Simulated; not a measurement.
# HfCu3N, r2SCAN: a self-consistent calculation at fixed positions

Program: an electronic-structure code (development build), plane waves with its own PAW datasets. The cell is a known structure type with other elements put in, then strained and with its atoms displaced. It was generated, and needn't be a real material.

## Input

Lengths are in Å, energies in eV and positions fractional. Keys for the starting density, mixing and convergence are left out.

```yaml
crystal:
  lattice:
    - [3.912751, 0.118831, 0.032806]
    - [0.118831, 4.138829, -0.007751]
    - [0.032806, -0.007751, 4.045106]
  atoms:
    - { symbol: Hf, position: [0.016804, 0.010721, 0.004212] }
    - { symbol: Cu, position: [0.98657, 0.462978, 0.491812] }
    - { symbol: Cu, position: [0.51617, 0.016603, 0.452237] }
    - { symbol: Cu, position: [0.548083, 0.543927, 0.986546] }
    - { symbol: "N", position: [0.461475, 0.467063, 0.512181] }
kpoints:
  mp_grid: { grid: [5, 4, 5], shift: [0.0, 0.0, 0.0] }
magnetization:
  spin_polarized: false
scf:
  occupations: { method: cold, width: 0.2864 }
  lower_state_search: "off"
hamiltonian:
  pseudopotentials: { kind: paw }
  xc: r2scan
basis:
  ecutwfc: 500
```

## Result

- Free energy: -36008.9844 eV per cell, -7201.7969 eV per atom (its zero depends on the PAW datasets)
- Energy extrapolated to zero smearing: -36008.9872 eV per cell
- Valence electrons: 88
- k-points at the start of the run: 51
- Spin: not polarised

Electrons near each atom are the smooth valence density's integral over a sphere (radii in Å: Hf 1.40, Cu 1.40, N 1.02). The spheres may overlap, only waves up to 11 Å⁻¹ are summed, and the values aren't ionic charges.

| Atom | Electrons |
|---|---|
| Hf 1 | 23.91 |
| Cu 2 | 19.10 |
| Cu 3 | 19.00 |
| Cu 4 | 18.89 |
| N 5 | 4.86 |

Long-wave Fourier components of the smooth valence density, as its integral over the cell times exp(-iG·r), in electrons:

| h k l | d, Å | Re | Im |
|---|---|---|---|
| 0 1 0 | 4.133 | 1.23 | -3.18 |
| 0 0 1 | 4.045 | 0.89 | -4.55 |
| 1 0 0 | 3.907 | 0.80 | 4.78 |
| 1 1 0 | 2.927 | 3.94 | -11.0 |
| 0 1 -1 | 2.897 | 7.53 | 13.6 |
| 0 1 1 | 2.884 | 5.64 | 2.78 |
| 1 0 1 | 2.834 | 5.60 | 2.32 |
| 1 0 -1 | 2.787 | 5.20 | -0.92 |
| 1 -1 0 | 2.759 | 5.55 | 1.21 |
| 1 1 1 | 2.382 | 47.8 | -4.12 |
| 1 1 -1 | 2.361 | 45.5 | -14.2 |
| 1 -1 1 | 2.295 | 48.4 | 2.47 |
| 1 -1 -1 | 2.264 | 47.7 | -7.97 |
| 0 2 0 | 2.067 | 46.3 | -4.17 |

This state isn't known to be the ground state.
